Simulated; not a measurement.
# H2Y2CYb, r2SCAN: a self-consistent calculation at fixed positions

Program: an electronic-structure code (development build), plane waves with its own PAW datasets. The cell is a crystal's, with a point defect. It was generated, and needn't be a real material.

## Input

Lengths are in Å, energies in eV and positions fractional. Keys for the starting density, mixing and convergence are left out.

```yaml
crystal:
  lattice:
    - [1.905765, 3.354494, -0.149931]
    - [-2.001495, 3.409764, -0.173768]
    - [0.039107, -0.306605, 6.528737]
  atoms:
    - { symbol: H, position: [0.326573, 0.341827, 0.600416] }
    - { symbol: H, position: [0.622256, 0.66316, 0.380221] }
    - { symbol: "Y", position: [0.367582, 0.283133, 0.216974] }
    - { symbol: "Y", position: [0.707024, 0.64245, 0.765679] }
    - { symbol: C, position: [0.985078, 0.005406, 0.011013] }
    - { symbol: Yb, position: [0.969915, 0.000304, 0.457719], spin: 1.0 }
kpoints:
  mp_grid: { grid: [5, 5, 3], shift: [0.5, 0.5, 0.0] }
magnetization:
  spin_polarized: true
scf:
  occupations: { method: fermi_dirac }
  lower_state_search: "off"
hamiltonian:
  pseudopotentials: { kind: paw }
  xc: r2scan
total_charge: -2
basis:
  ecutwfc: 500
```

## Result

- Free energy: -21780.4193 eV per cell, -3630.0699 eV per atom (its zero depends on the PAW datasets)
- Energy extrapolated to zero smearing: -21780.3628 eV per cell
- Valence electrons: 54
- k-points at the start of the run: 38
- Spin: collinear
- Total spin moment of the cell: about 0.8 μB

Electrons near each atom are the smooth valence density's integral over a sphere (radii in Å: H 0.66, Y 1.40, C 1.06, Yb 1.40). The spheres may overlap, only waves up to 11 Å⁻¹ are summed, and the values aren't ionic charges. The spin moments are the program's own, from other spheres that don't overlap.

| Atom | Electrons | Spin moment, μB |
|---|---|---|
| H 1 | 0.66 | 0.02 |
| H 2 | 0.69 | 0.02 |
| Y 3 | 9.51 | 0.05 |
| Y 4 | 9.27 | 0.09 |
| C 5 | 3.60 | 0.01 |
| Yb 6 | 22.88 | 0.09 |

Long-wave Fourier components of the smooth valence density, as its integral over the cell times exp(-iG·r), in electrons:

| h k l | d, Å | Re | Im |
|---|---|---|---|
| 0 0 1 | 6.506 | -16.0 | -5.93 |
| 0 1 0 | 3.420 | 14.7 | -1.33 |
| 1 1 0 | 3.370 | 12.5 | 3.39 |
| 1 0 0 | 3.340 | 13.5 | 4.74 |
| 0 0 2 | 3.253 | 6.82 | 7.20 |
| 1 1 -1 | 3.115 | -23.0 | 2.30 |
| 0 1 -1 | 3.101 | -4.87 | 6.14 |
| 1 0 -1 | 3.018 | -6.10 | -0.78 |
| 0 1 1 | 2.959 | -21.7 | -7.31 |
| 1 0 1 | 2.926 | -20.4 | -5.06 |
| 1 1 1 | 2.883 | -5.40 | -6.74 |
| 1 1 -2 | 2.459 | 16.8 | -4.81 |
| 0 1 -2 | 2.427 | 20.2 | -6.48 |
| 1 0 -2 | 2.376 | 20.8 | -6.13 |

This state isn't known to be the ground state.
